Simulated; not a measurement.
# Rh4Ge4, r2SCAN: a self-consistent calculation at fixed positions

Program: an electronic-structure code (development build), plane waves with its own PAW datasets. The cell is strained, with displaced atoms. It was generated, and needn't be a real material.

## Input

Lengths are in Å, energies in eV and positions fractional. Keys for the starting density, mixing and convergence are left out.

```yaml
crystal:
  lattice:
    - [6.452002, -0.001312, -0.024359]
    - [-0.001154, 5.803613, -0.063784]
    - [-0.012217, -0.036368, 3.263229]
  atoms:
    - { symbol: Rh, position: [0.2041, 0.020955, 0.211347] }
    - { symbol: Rh, position: [0.791805, 0.027365, 0.78382] }
    - { symbol: Rh, position: [0.725024, 0.522353, 0.688114] }
    - { symbol: Rh, position: [0.298053, 0.534709, 0.294338] }
    - { symbol: Ge, position: [0.578741, 0.232225, 0.260751] }
    - { symbol: Ge, position: [0.410352, 0.831851, 0.829209] }
    - { symbol: Ge, position: [0.06697, 0.31827, 0.740234] }
    - { symbol: Ge, position: [0.003419, 0.720966, 0.187471] }
kpoints:
  mp_grid: { grid: [3, 3, 6], shift: [0.0, 0.0, 0.0] }
magnetization:
  spin_polarized: false
scf:
  occupations: { method: fermi_dirac }
  lower_state_search: "off"
hamiltonian:
  pseudopotentials: { kind: paw }
  xc: r2scan
basis:
  ecutwfc: 500
```

## Result

- Free energy: -42874.6545 eV per cell, -5359.3318 eV per atom (its zero depends on the PAW datasets)
- Energy extrapolated to zero smearing: -42874.5973 eV per cell
- Valence electrons: 124
- k-points at the start of the run: 28
- Spin: not polarised

Electrons near each atom are the smooth valence density's integral over a sphere (radii in Å: Rh 1.40, Ge 1.40). The spheres may overlap, only waves up to 11 Å⁻¹ are summed, and the values aren't ionic charges.

| Atom | Electrons |
|---|---|
| Rh 1 | 16.95 |
| Rh 2 | 16.41 |
| Rh 3 | 16.35 |
| Rh 4 | 16.74 |
| Ge 5 | 13.31 |
| Ge 6 | 13.54 |
| Ge 7 | 13.30 |
| Ge 8 | 13.63 |

Long-wave Fourier components of the smooth valence density, as its integral over the cell times exp(-iG·r), in electrons:

| h k l | d, Å | Re | Im |
|---|---|---|---|
| 1 0 0 | 6.452 | 3.74 | -5.56 |
| 0 1 0 | 5.803 | 0.23 | 0.19 |
| 1 -1 0 | 4.316 | -7.23 | -2.06 |
| 1 1 0 | 4.313 | 9.12 | 0.04 |
| 0 0 1 | 3.263 | 5.12 | -0.83 |
| 2 0 0 | 3.226 | -13.1 | -4.83 |
| 1 0 -1 | 2.920 | 28.9 | -6.44 |
| 1 0 1 | 2.903 | -23.4 | -1.67 |
| 0 2 0 | 2.901 | 10.3 | -3.71 |
| 0 1 -1 | 2.871 | 11.2 | 5.85 |
| 2 -1 0 | 2.820 | 20.4 | 1.83 |
| 2 1 0 | 2.819 | -22.6 | 4.52 |
| 0 1 1 | 2.817 | 14.7 | 7.59 |
| 1 -2 0 | 2.647 | -8.34 | 3.12 |

This state isn't known to be the ground state.
